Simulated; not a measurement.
# CePt3, PBE: a self-consistent calculation at fixed positions

Program: an electronic-structure code (development build), plane waves with its own PAW datasets. The cell is a known structure type with other elements put in, at an estimated volume. It was generated, and needn't be a real material.

## Input

Lengths are in Å, energies in eV and positions fractional. Keys for the starting density, mixing and convergence are left out.

```yaml
crystal:
  lattice:
    - [4.233049, 0.0, 0.0]
    - [0.0, 4.233049, 0.0]
    - [0.0, 0.0, 4.233049]
  atoms:
    - { symbol: Ce, position: [0.0, 0.0, 0.0] }
    - { symbol: Pt, position: [0.0, 0.5, 0.5] }
    - { symbol: Pt, position: [0.5, 0.0, 0.5] }
    - { symbol: Pt, position: [0.5, 0.5, 0.0] }
kpoints:
  mp_grid: { grid: [4, 4, 4], shift: [0.0, 0.0, 0.0] }
magnetization:
  spin_polarized: false
scf:
  occupations: { method: methfessel_paxton, width: 0.1355 }
  lower_state_search: "off"
hamiltonian:
  pseudopotentials: { kind: paw }
  xc: pbe
basis:
  ecutwfc: 420
```

## Result

- Free energy: -44148.3395 eV per cell, -11037.0849 eV per atom (its zero depends on the PAW datasets)
- Energy extrapolated to zero smearing: -44148.3507 eV per cell
- Valence electrons: 66
- k-points at the start of the run: 10
- Spin: not polarised

Electrons near each atom are the smooth valence density's integral over a sphere (radii in Å: Ce 1.40, Pt 1.40). The spheres may overlap, only waves up to 11 Å⁻¹ are summed, and the values aren't ionic charges.

| Atom | Electrons |
|---|---|
| Ce 1 | 9.45 |
| Pt 2 | 16.90 |
| Pt 3 | 16.90 |
| Pt 4 | 16.90 |

Long-wave Fourier components of the smooth valence density, as its integral over the cell times exp(-iG·r), in electrons:

| h k l | d, Å | Re | Im |
|---|---|---|---|
| 0 0 1 | 4.233 | -6.67 | 0.00 |
| 0 1 0 | 4.233 | -6.67 | 0.00 |
| 1 0 0 | 4.233 | -6.67 | 0.00 |
| 0 1 1 | 2.993 | -6.33 | 0.00 |
| 0 1 -1 | 2.993 | -6.33 | 0.00 |
| 1 0 1 | 2.993 | -6.33 | 0.00 |
| 1 0 -1 | 2.993 | -6.33 | 0.00 |
| 1 1 0 | 2.993 | -6.33 | 0.00 |
| 1 -1 0 | 2.993 | -6.33 | 0.00 |
| 1 1 1 | 2.444 | 28.8 | 0.00 |
| 1 1 -1 | 2.444 | 28.8 | 0.00 |
| 1 -1 1 | 2.444 | 28.8 | 0.00 |
| 1 -1 -1 | 2.444 | 28.8 | 0.00 |
| 0 0 2 | 2.116 | 22.8 | 0.00 |

This state isn't known to be the ground state.
